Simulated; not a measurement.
# H4I6O2K2, r2SCAN: a self-consistent calculation at fixed positions

Program: an electronic-structure code (development build), plane waves with its own PAW datasets. The cell is strained, with displaced atoms. It was generated, and needn't be a real material.

## Input

Lengths are in Å, energies in eV and positions fractional. Keys for the starting density, mixing and convergence are left out.

```yaml
crystal:
  lattice:
    - [4.631699, 0.001626, 0.003742]
    - [0.00353, 10.006564, 0.013643]
    - [0.323505, 0.011852, 8.479523]
  atoms:
    - { symbol: H, position: [0.383701, 0.79332, 0.371885] }
    - { symbol: H, position: [0.888009, 0.206391, 0.872333] }
    - { symbol: H, position: [0.37851, 0.649553, 0.337853] }
    - { symbol: H, position: [0.877562, 0.351108, 0.839341] }
    - { symbol: I, position: [0.386822, 0.032087, 0.000627] }
    - { symbol: I, position: [0.884026, 0.967664, 0.500545] }
    - { symbol: O, position: [0.39769, 0.732675, 0.290529] }
    - { symbol: O, position: [0.893497, 0.267318, 0.791679] }
    - { symbol: I, position: [0.934413, 0.454953, 0.405641] }
    - { symbol: I, position: [0.428617, 0.54732, 0.904938] }
    - { symbol: K, position: [0.909272, 0.763384, 0.118885] }
    - { symbol: K, position: [0.403954, 0.235939, 0.619861] }
    - { symbol: I, position: [0.166653, 0.243288, 0.200553] }
    - { symbol: I, position: [0.662987, 0.755061, 0.700468] }
kpoints:
  mp_grid: { grid: [4, 2, 2], shift: [0.0, 0.5, 0.5] }
magnetization:
  spin_polarized: false
scf:
  occupations: { method: fermi_dirac, width: 0.0697 }
  lower_state_search: "off"
hamiltonian:
  pseudopotentials: { kind: paw }
  xc: r2scan
basis:
  ecutwfc: 500
```

## Result

- Free energy: -49461.8560 eV per cell, -3532.9897 eV per atom (its zero depends on the PAW datasets)
- Energy extrapolated to zero smearing: -49461.8560 eV per cell
- Valence electrons: 136
- k-points at the start of the run: 8
- Spin: not polarised

Electrons near each atom are the smooth valence density's integral over a sphere (radii in Å: H 0.66, I 1.40, O 0.95, K 1.40). The spheres may overlap, only waves up to 11 Å⁻¹ are summed, and the values aren't ionic charges.

| Atom | Electrons |
|---|---|
| H 1 | 1.18 |
| H 2 | 1.20 |
| H 3 | 1.16 |
| H 4 | 1.14 |
| I 5 | 15.08 |
| I 6 | 15.08 |
| O 7 | 6.10 |
| O 8 | 6.10 |
| I 9 | 15.08 |
| I 10 | 15.08 |
| K 11 | 7.81 |
| K 12 | 7.81 |
| I 13 | 15.00 |
| I 14 | 15.01 |

Long-wave Fourier components of the smooth valence density, as the integral over the cell of the density times exp(-iG·r), in electrons:

| h k l | d, Å | Re | Im |
|---|---|---|---|
| 0 1 0 | 10.007 | 1.44 | 0.26 |
| 0 0 1 | 8.479 | 0.03 | 0.06 |
| 0 1 1 | 6.478 | -9.51 | -1.77 |
| 0 1 -1 | 6.460 | 9.72 | -1.48 |
| 0 2 0 | 5.003 | -5.01 | -0.63 |
| 1 0 0 | 4.628 | -0.17 | -0.50 |
| 0 2 1 | 4.314 | 4.57 | -20.2 |
| 0 2 -1 | 4.304 | -5.05 | -19.9 |
| 0 0 2 | 4.240 | 5.38 | 3.63 |
| 1 1 0 | 4.202 | -21.4 | -14.7 |
| 1 -1 0 | 4.200 | 20.8 | 15.4 |
| 1 0 1 | 4.131 | -40.5 | -46.7 |
| 1 0 -1 | 3.998 | -5.58 | -1.63 |
| 0 1 2 | 3.908 | 15.8 | -24.3 |

This state isn't known to be the ground state.
